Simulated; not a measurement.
# Cl8Cd2, LDA with spin-orbit coupling: a self-consistent calculation at fixed positions

Program: an electronic-structure code (development build), plane waves with its own PAW datasets. The cell is a known structure type with other elements put in, then strained and with its atoms displaced. It was generated, and needn't be a real material.

## Input

Lengths are in Å, energies in eV and positions fractional. Keys for the starting density, mixing and convergence are left out.

```yaml
crystal:
  lattice:
    - [-4.162691, 4.081042, 3.705973]
    - [4.107787, -4.052289, 3.612295]
    - [4.260846, 4.150444, -3.673775]
  atoms:
    - { symbol: Cl, position: [0.352287, 0.806332, 0.553466] }
    - { symbol: Cl, position: [0.798995, 0.755518, 0.453834] }
    - { symbol: Cl, position: [0.729466, 0.802257, 0.945904] }
    - { symbol: Cl, position: [0.782818, 0.346397, 0.048726] }
    - { symbol: Cl, position: [0.648213, 0.1917, 0.431607] }
    - { symbol: Cl, position: [0.203604, 0.646487, 0.949533] }
    - { symbol: Cl, position: [0.267046, 0.228305, 0.068493] }
    - { symbol: Cl, position: [0.197364, 0.273768, 0.553659] }
    - { symbol: Cd, position: [0.112937, 0.889293, 0.254691] }
    - { symbol: Cd, position: [0.86438, 0.118282, 0.736007] }
kpoints:
  mp_grid: { grid: [4, 4, 3], shift: [0.5, 0.5, 0.5] }
magnetization:
  noncollinear: true
  spin_orbit: true
scf:
  occupations: { method: fermi_dirac, width: 0.0657 }
hamiltonian:
  pseudopotentials: { kind: paw_fr }
  xc: lda
basis:
  ecutwfc: 420
```

## Result

- Free energy: -24595.1562 eV per cell, -2459.5156 eV per atom (its zero depends on the PAW datasets)
- Energy extrapolated to zero smearing: -24595.0161 eV per cell
- Valence electrons: 96
- k-points at the start of the run: 24
- Spin: spinor wavefunctions, with every site's spin moment under 0.01 μB

Electrons near each atom are the smooth valence density's integral over a sphere (radii in Å: Cl 1.28, Cd 1.40). The spheres may overlap, only waves up to 11 Å⁻¹ are summed, and the values aren't ionic charges.

| Atom | Electrons |
|---|---|
| Cl 1 | 5.99 |
| Cl 2 | 6.03 |
| Cl 3 | 6.00 |
| Cl 4 | 5.96 |
| Cl 5 | 6.00 |
| Cl 6 | 5.96 |
| Cl 7 | 5.97 |
| Cl 8 | 5.99 |
| Cd 9 | 18.57 |
| Cd 10 | 18.63 |

Long-wave Fourier components of the smooth valence density, as its integral over the cell times exp(-iG·r), in electrons:

| h k l | d, Å | Re | Im |
|---|---|---|---|
| 0 0 1 | 5.938 | -2.08 | -0.73 |
| 1 -1 0 | 5.798 | 2.13 | 2.38 |
| 1 0 -1 | 5.549 | 21.4 | 0.72 |
| 1 0 0 | 5.490 | 22.8 | 1.92 |
| 0 1 0 | 5.468 | 25.3 | -0.93 |
| 0 1 -1 | 5.447 | -23.8 | 1.07 |
| 1 -1 -1 | 4.183 | 35.5 | 1.95 |
| 1 -1 1 | 4.115 | -35.5 | -4.18 |
| 1 1 -1 | 3.659 | -0.01 | 0.61 |
| 1 0 -2 | 3.361 | -13.4 | 0.42 |
| 0 1 1 | 3.335 | 7.59 | -0.53 |
| 1 0 1 | 3.322 | -14.2 | -1.51 |
| 0 1 -2 | 3.321 | -11.3 | 1.60 |
| 2 -1 -1 | 3.320 | 14.6 | 2.52 |

A later search on this cell and these settings reached a lower state, so the state above isn't the ground state.
